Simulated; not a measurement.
# Ba2Te2, PBE: a self-consistent calculation at fixed positions

Program: an electronic-structure code (development build), plane waves with its own PAW datasets. The cell is a crystal's, with a point defect. It was generated, and needn't be a real material.

## Input

Lengths are in Å, energies in eV and positions fractional. Keys for the starting density, mixing and convergence are left out.

```yaml
crystal:
  lattice:
    - [-3.709245, -0.06056, 3.475054]
    - [3.568239, -0.04277, 3.334047]
    - [0.01779, 7.34777, -0.10333]
  atoms:
    - { symbol: Ba, position: [0.99706, 0.942954, 0.011284] }
    - { symbol: Te, position: [0.482858, 0.586783, 0.484952] }
    - { symbol: Te, position: [0.987692, 0.034767, 0.491541] }
    - { symbol: Ba, position: [0.506297, 0.435702, 0.961164] }
kpoints:
  mp_grid: { grid: [4, 4, 3], shift: [0.5, 0.0, 0.5] }
magnetization:
  spin_polarized: false
scf:
  occupations: { method: fermi_dirac, width: 0.0371 }
  lower_state_search: "off"
hamiltonian:
  pseudopotentials: { kind: paw }
  xc: pbe
basis:
  ecutwfc: 420
```

## Result

- Free energy: -25859.2527 eV per cell, -6464.8132 eV per atom (its zero depends on the PAW datasets)
- Energy extrapolated to zero smearing: -25859.2390 eV per cell
- Valence electrons: 52
- k-points at the start of the run: 24
- Spin: not polarised

Electrons near each atom are the smooth valence density's integral over a sphere (radii in Å: Ba 1.40, Te 1.40). The spheres may overlap, only waves up to 11 Å⁻¹ are summed, and the values aren't ionic charges.

| Atom | Electrons |
|---|---|
| Ba 1 | 7.42 |
| Te 2 | 13.93 |
| Te 3 | 13.93 |
| Ba 4 | 7.42 |

Long-wave Fourier components of the smooth valence density, as its integral over the cell times exp(-iG·r), in electrons:

| h k l | d, Å | Re | Im |
|---|---|---|---|
| 0 0 1 | 7.345 | -13.2 | -0.77 |
| 1 0 0 | 5.070 | 0.05 | -0.03 |
| 0 1 0 | 4.872 | 1.64 | 3.57 |
| 1 0 -1 | 4.221 | 0.20 | 1.89 |
| 1 0 1 | 4.126 | -0.03 | -0.55 |
| 0 1 -1 | 4.095 | -2.28 | -2.46 |
| 0 1 1 | 4.027 | -0.17 | -4.77 |
| 0 0 2 | 3.673 | 30.4 | 4.77 |
| 1 -1 0 | 3.636 | 27.4 | 6.40 |
| 1 1 0 | 3.401 | 27.3 | -2.96 |
| 1 -1 -1 | 3.264 | -11.5 | -11.2 |
| 1 -1 1 | 3.254 | -9.42 | -12.5 |
| 1 1 -1 | 3.121 | -11.1 | 8.74 |
| 1 1 1 | 3.053 | -12.3 | 7.01 |

This state isn't known to be the ground state.
